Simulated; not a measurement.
# Zn22Zr6, r2SCAN: a self-consistent calculation at fixed positions

Program: an electronic-structure code (development build), plane waves with its own PAW datasets. The cell is a crystal's, with a point defect. It was generated, and needn't be a real material.

## Input

Lengths are in Å, energies in eV and positions fractional. Keys for the starting density, mixing and convergence are left out.

```yaml
crystal:
  lattice:
    - [2.137705, 6.249471, 4.231381]
    - [8.424003, 0.057753, -0.021887]
    - [2.159582, 6.218466, -4.196519]
  atoms:
    - { symbol: Zn, position: [0.99632, 0.986254, 0.013549] }
    - { symbol: Zr, position: [0.000349, 0.49823, 0.002408] }
    - { symbol: Zn, position: [0.499713, 0.01577, 0.47777] }
    - { symbol: Zn, position: [0.501932, 0.513245, 0.504075] }
    - { symbol: Zr, position: [0.308214, 0.361564, 0.28818] }
    - { symbol: Zr, position: [0.317437, 0.855429, 0.292173] }
    - { symbol: Zr, position: [0.692717, 0.165649, 0.712238] }
    - { symbol: Zr, position: [0.705913, 0.643977, 0.727936] }
    - { symbol: Zn, position: [0.439256, 0.429345, 0.824894] }
    - { symbol: Zn, position: [0.430864, 0.911767, 0.85203] }
    - { symbol: Zn, position: [0.157226, 0.045163, 0.596399] }
    - { symbol: Zn, position: [0.160017, 0.559785, 0.578604] }
    - { symbol: Zn, position: [0.593398, 0.062183, 0.154043] }
    - { symbol: Zn, position: [0.586303, 0.564588, 0.147075] }
    - { symbol: Zn, position: [0.860408, 0.416268, 0.412427] }
    - { symbol: Zn, position: [0.853976, 0.940757, 0.425205] }
    - { symbol: Zn, position: [0.695578, 0.346361, 0.966036] }
    - { symbol: Zn, position: [0.697824, 0.82174, 0.978463] }
    - { symbol: Zn, position: [0.028318, 0.158932, 0.297282] }
    - { symbol: Zn, position: [0.003366, 0.674871, 0.291631] }
    - { symbol: Zn, position: [0.303876, 0.159036, 0.020531] }
    - { symbol: Zr, position: [0.310041, 0.663764, 0.008462] }
    - { symbol: Zn, position: [0.985638, 0.33724, 0.694294] }
    - { symbol: Zn, position: [0.986707, 0.83184, 0.7134] }
    - { symbol: Zn, position: [0.687835, 0.240849, 0.323219] }
    - { symbol: Zn, position: [0.664217, 0.762229, 0.329366] }
    - { symbol: Zn, position: [0.302594, 0.255728, 0.67593] }
    - { symbol: Zn, position: [0.317113, 0.728821, 0.699372] }
kpoints:
  mp_grid: { grid: [3, 3, 3], shift: [0.5, 0.0, 0.0] }
magnetization:
  spin_polarized: false
scf:
  occupations: { method: fermi_dirac }
  lower_state_search: "off"
hamiltonian:
  pseudopotentials: { kind: paw }
  xc: r2scan
basis:
  ecutwfc: 500
```

## Result

- Free energy: -98335.5621 eV per cell, -3511.9844 eV per atom (its zero depends on the PAW datasets)
- Energy extrapolated to zero smearing: -98335.3774 eV per cell
- Valence electrons: 336
- k-points at the start of the run: 14
- Spin: not polarised

Electrons near each atom are the smooth valence density's integral over a sphere (radii in Å: Zn 1.40, Zr 1.40). The spheres may overlap, only waves up to 11 Å⁻¹ are summed, and the values aren't ionic charges.

| Atom | Electrons |
|---|---|
| Zn 1 | 10.94 |
| Zr 2 | 9.87 |
| Zn 3 | 11.69 |
| Zn 4 | 11.70 |
| Zr 5 | 9.98 |
| Zr 6 | 9.96 |
| Zr 7 | 9.97 |
| Zr 8 | 10.07 |
| Zn 9 | 11.91 |
| Zn 10 | 11.72 |
| Zn 11 | 11.52 |
| Zn 12 | 11.61 |
| Zn 13 | 11.67 |
| Zn 14 | 11.76 |
| Zn 15 | 11.57 |
| Zn 16 | 11.50 |
| Zn 17 | 11.69 |
| Zn 18 | 11.67 |
| Zn 19 | 11.64 |
| Zn 20 | 11.60 |
| Zn 21 | 11.56 |
| Zr 22 | 10.66 |
| Zn 23 | 11.66 |
| Zn 24 | 11.63 |
| Zn 25 | 11.57 |
| Zn 26 | 11.58 |
| Zn 27 | 11.56 |
| Zn 28 | 11.82 |

Long-wave Fourier components of the smooth valence density, as its integral over the cell times exp(-iG·r), in electrons:

| h k l | d, Å | Re | Im |
|---|---|---|---|
| 0 1 0 | 7.945 | -1.11 | 2.05 |
| 1 0 0 | 7.001 | -17.2 | 2.41 |
| 0 0 1 | 6.953 | -11.2 | 1.98 |
| 1 0 1 | 6.219 | 8.30 | 3.40 |
| 1 1 1 | 5.950 | -0.41 | 2.54 |
| 0 1 1 | 5.814 | -1.33 | -2.71 |
| 1 1 0 | 5.799 | 3.64 | -2.05 |
| 1 -1 0 | 4.837 | 3.29 | 1.62 |
| 0 1 -1 | 4.796 | 2.71 | 13.6 |
| 1 -1 1 | 4.258 | 6.65 | -3.24 |
| 1 0 -1 | 4.214 | -41.8 | 4.58 |
| 1 2 1 | 4.006 | -4.03 | -0.89 |
| 0 2 0 | 3.973 | 4.17 | 4.25 |
| 2 1 1 | 3.843 | 2.71 | 0.78 |

This state isn't known to be the ground state.
